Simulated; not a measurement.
# Zn4Te4N8H16, r2SCAN: a self-consistent calculation at fixed positions

Program: an electronic-structure code (development build), plane waves with its own PAW datasets. The cell is a slab in vacuum. It was generated, and needn't be a real material.

## Input

Lengths are in Å, energies in eV and positions fractional. Keys for the starting density, mixing and convergence are left out.

```yaml
crystal:
  lattice:
    - [6.968147, 0.0, 0.0]
    - [-0.126977, 7.50664, 0.0]
    - [0.0, 0.0, 21.411071]
  atoms:
    - { symbol: Zn, position: [0.956613, 0.527142, 0.055353] }
    - { symbol: Zn, position: [0.971241, 0.434857, 0.254227] }
    - { symbol: Zn, position: [0.459622, 0.379264, 0.148581] }
    - { symbol: Zn, position: [0.46447, 0.300113, 0.347502] }
    - { symbol: Te, position: [0.32334, 0.603596, 0.059564] }
    - { symbol: Te, position: [0.335011, 0.52025, 0.258132] }
    - { symbol: Te, position: [0.84028, 0.303285, 0.144474] }
    - { symbol: Te, position: [0.838057, 0.22843, 0.34564] }
    - { symbol: "N", position: [0.836556, 0.791022, 0.067101] }
    - { symbol: "N", position: [0.838326, 0.700439, 0.269162] }
    - { symbol: "N", position: [0.352795, 0.120965, 0.131259] }
    - { symbol: "N", position: [0.353813, 0.033002, 0.33403] }
    - { symbol: H, position: [0.677473, 0.783417, 0.062844] }
    - { symbol: H, position: [0.693507, 0.688612, 0.260941] }
    - { symbol: H, position: [0.196038, 0.135901, 0.140596] }
    - { symbol: H, position: [0.209869, 0.028019, 0.336808] }
    - { symbol: H, position: [0.872167, 0.82655, 0.1089] }
    - { symbol: H, position: [0.88998, 0.736231, 0.312522] }
    - { symbol: H, position: [0.364659, 0.08379, 0.086179] }
    - { symbol: H, position: [0.393617, 0.001759, 0.287245] }
    - { symbol: "N", position: [0.900967, 0.919484, 0.021828] }
    - { symbol: "N", position: [0.91479, 0.829834, 0.221364] }
    - { symbol: "N", position: [0.417246, 0.989009, 0.177322] }
    - { symbol: "N", position: [0.419624, 0.897044, 0.378219] }
    - { symbol: H, position: [0.042673, 0.899321, 0.01834] }
    - { symbol: H, position: [0.051366, 0.824783, 0.222377] }
    - { symbol: H, position: [0.545703, 0.00096, 0.180868] }
    - { symbol: H, position: [0.557976, 0.910599, 0.377769] }
    - { symbol: H, position: [0.881208, 0.036651, 0.051353] }
    - { symbol: H, position: [0.887495, 0.948594, 0.24759] }
    - { symbol: H, position: [0.392954, 0.881534, 0.148392] }
    - { symbol: H, position: [0.412257, 0.794686, 0.348548] }
kpoints:
  mp_grid: { grid: [3, 3, 1], shift: [0.5, 0.0, 0.0] }
magnetization:
  spin_polarized: false
scf:
  occupations: { method: fermi_dirac }
  lower_state_search: "off"
hamiltonian:
  pseudopotentials: { kind: paw }
  xc: r2scan
basis:
  ecutwfc: 500
```

## Result

- Free energy: -44617.8675 eV per cell, -1394.3084 eV per atom (its zero depends on the PAW datasets)
- Energy extrapolated to zero smearing: -44617.8675 eV per cell
- Valence electrons: 168
- k-points at the start of the run: 5
- Spin: not polarised

Electrons near each atom are the smooth valence density's integral over a sphere (radii in Å: Zn 1.40, Te 1.40, N 1.02, H 0.66). The spheres may overlap, only waves up to 11 Å⁻¹ are summed, and the values aren't ionic charges.

| Atom | Electrons |
|---|---|
| Zn 1 | 11.08 |
| Zn 2 | 11.20 |
| Zn 3 | 11.19 |
| Zn 4 | 11.05 |
| Te 5 | 14.13 |
| Te 6 | 14.18 |
| Te 7 | 14.17 |
| Te 8 | 14.13 |
| N 9 | 5.50 |
| N 10 | 5.40 |
| N 11 | 5.40 |
| N 12 | 5.44 |
| H 13 | 0.80 |
| H 14 | 0.93 |
| H 15 | 0.80 |
| H 16 | 0.99 |
| H 17 | 1.07 |
| H 18 | 0.93 |
| H 19 | 0.98 |
| H 20 | 0.87 |
| N 21 | 5.44 |
| N 22 | 5.40 |
| N 23 | 5.54 |
| N 24 | 5.50 |
| H 25 | 1.00 |
| H 26 | 1.10 |
| H 27 | 1.22 |
| H 28 | 1.08 |
| H 29 | 0.85 |
| H 30 | 0.88 |
| H 31 | 0.95 |
| H 32 | 1.02 |

Long-wave Fourier components of the smooth valence density, as its integral over the cell times exp(-iG·r), in electrons:

| h k l | d, Å | Re | Im |
|---|---|---|---|
| 0 0 1 | 21.411 | 38.8 | -122 |
| 0 0 2 | 10.706 | -33.1 | -23.6 |
| 0 1 0 | 7.507 | -30.4 | -18.5 |
| 0 0 3 | 7.137 | 22.4 | -17.8 |
| 0 1 1 | 7.084 | -41.5 | 37.3 |
| 0 1 -1 | 7.084 | 3.12 | -8.35 |
| 1 0 0 | 6.967 | 0.28 | 0.07 |
| 1 0 1 | 6.625 | 12.7 | 2.36 |
| 1 0 -1 | 6.625 | 12.7 | -5.44 |
| 0 1 2 | 6.146 | 17.6 | 39.0 |
| 0 1 -2 | 6.146 | 0.63 | 1.22 |
| 1 0 2 | 5.839 | 3.77 | -7.45 |
| 1 0 -2 | 5.839 | 7.40 | 8.17 |
| 0 0 4 | 5.353 | -14.7 | -38.5 |

This state isn't known to be the ground state.
